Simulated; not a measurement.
# Cu2Ti4S8, PBE +U: a self-consistent calculation at fixed positions

Program: an electronic-structure code (development build), plane waves with its own PAW datasets. The cell is a slab in vacuum. It was generated, and needn't be a real material.

## Input

Lengths are in Å, energies in eV and positions fractional. Keys for the starting density, mixing and convergence are left out.

```yaml
crystal:
  lattice:
    - [7.252552, 0.0, 0.0]
    - [3.614698, 6.189514, 0.0]
    - [0.0, 0.0, 21.51994935]
  atoms:
    - { symbol: Cu, position: [0.385931, 0.380261, 0.56445071], spin: 1.0 }
    - { symbol: Cu, position: [0.038971, 0.037543, 0.49808159], spin: -1.0 }
    - { symbol: Ti, position: [0.531959, 0.546538, 0.39498234], spin: -1.0 }
    - { symbol: Ti, position: [0.541883, 0.040523, 0.39521299], spin: 1.0 }
    - { symbol: Ti, position: [0.039396, 0.540312, 0.39506652], spin: 1.0 }
    - { symbol: Ti, position: [0.708991, 0.709698, 0.53216853], spin: -1.0 }
    - { symbol: S, position: [0.564782, 0.533398, 0.59993837] }
    - { symbol: S, position: [0.87123, 0.385973, 0.46706124] }
    - { symbol: S, position: [0.020459, 0.552071, 0.60419608] }
    - { symbol: S, position: [0.03656, 0.045569, 0.60501766] }
    - { symbol: S, position: [0.550547, 0.025251, 0.60109918] }
    - { symbol: S, position: [0.864127, 0.867781, 0.46405694] }
    - { symbol: S, position: [0.373863, 0.376341, 0.45509032] }
    - { symbol: S, position: [0.393626, 0.871854, 0.46296768] }
kpoints:
  mp_grid: { grid: [3, 3, 1], shift: [0.5, 0.0, 0.0] }
magnetization:
  spin_polarized: true
scf:
  occupations: { method: fermi_dirac, width: 0.0402 }
hamiltonian:
  pseudopotentials: { kind: paw }
  xc: pbe
  hubbard:
    sites:
      - { species: Cu, l: d, u_eff: 2.68 }
      - { species: Ti, l: d, u_eff: 5.99 }
    projectors: all-electron-ortho-atomic
efield:
  axis: 3
  dipole_correction: true
basis:
  ecutwfc: 420
```

## Result

- Free energy: -30451.6254 eV per cell, -2175.1161 eV per atom (its zero depends on the PAW datasets)
- Energy extrapolated to zero smearing: -30451.6082 eV per cell
- Valence electrons: 134
- k-points at the start of the run: 5
- Spin: collinear
- Total spin moment of the cell: about 1.8 μB

Electrons near each atom are the smooth valence density's integral over a sphere (radii in Å: Cu 1.40, Ti 1.40, S 1.32). The spheres may overlap, only waves up to 11 Å⁻¹ are summed, and the values aren't ionic charges. The spin moments are the program's own, from other spheres that don't overlap.

| Atom | Electrons | Spin moment, μB |
|---|---|---|
| Cu 1 | 18.60 | 0.09 |
| Cu 2 | 18.75 | -0.12 |
| Ti 3 | 10.65 | -1.49 |
| Ti 4 | 10.71 | 1.50 |
| Ti 5 | 10.66 | 1.51 |
| Ti 6 | 10.81 | -0.07 |
| S 7 | 5.13 | 0.09 |
| S 8 | 5.45 | 0.01 |
| S 9 | 5.04 | 0.32 |
| S 10 | 4.85 | -0.66 |
| S 11 | 5.09 | 0.14 |
| S 12 | 5.49 | -0.04 |
| S 13 | 5.50 | -0.01 |
| S 14 | 5.48 | 0.01 |

Long-wave Fourier components of the smooth valence density, as its integral over the cell times exp(-iG·r), in electrons:

| h k l | d, Å | Re | Im |
|---|---|---|---|
| 0 0 1 | 21.520 | -118 | -3.30 |
| 0 0 2 | 10.760 | 76.8 | 4.15 |
| 0 0 3 | 7.173 | -29.1 | -1.68 |
| 1 0 0 | 6.263 | -9.10 | -1.18 |
| 1 1 0 | 6.253 | -2.22 | 8.64 |
| 0 1 0 | 6.189 | -8.51 | -2.34 |
| 1 0 1 | 6.013 | 8.74 | 2.34 |
| 1 0 -1 | 6.013 | 3.13 | 0.26 |
| 1 1 1 | 6.004 | -1.99 | -2.26 |
| 1 1 -1 | 6.004 | 2.13 | -10.4 |
| 0 1 1 | 5.948 | 9.54 | 2.86 |
| 0 1 -1 | 5.948 | 1.03 | 1.82 |
| 1 0 2 | 5.413 | -2.36 | -1.17 |
| 1 0 -2 | 5.413 | 7.09 | -1.55 |

A later search on this cell and these settings reached a state 2.0 meV per atom lower, so the state above isn't the ground state.
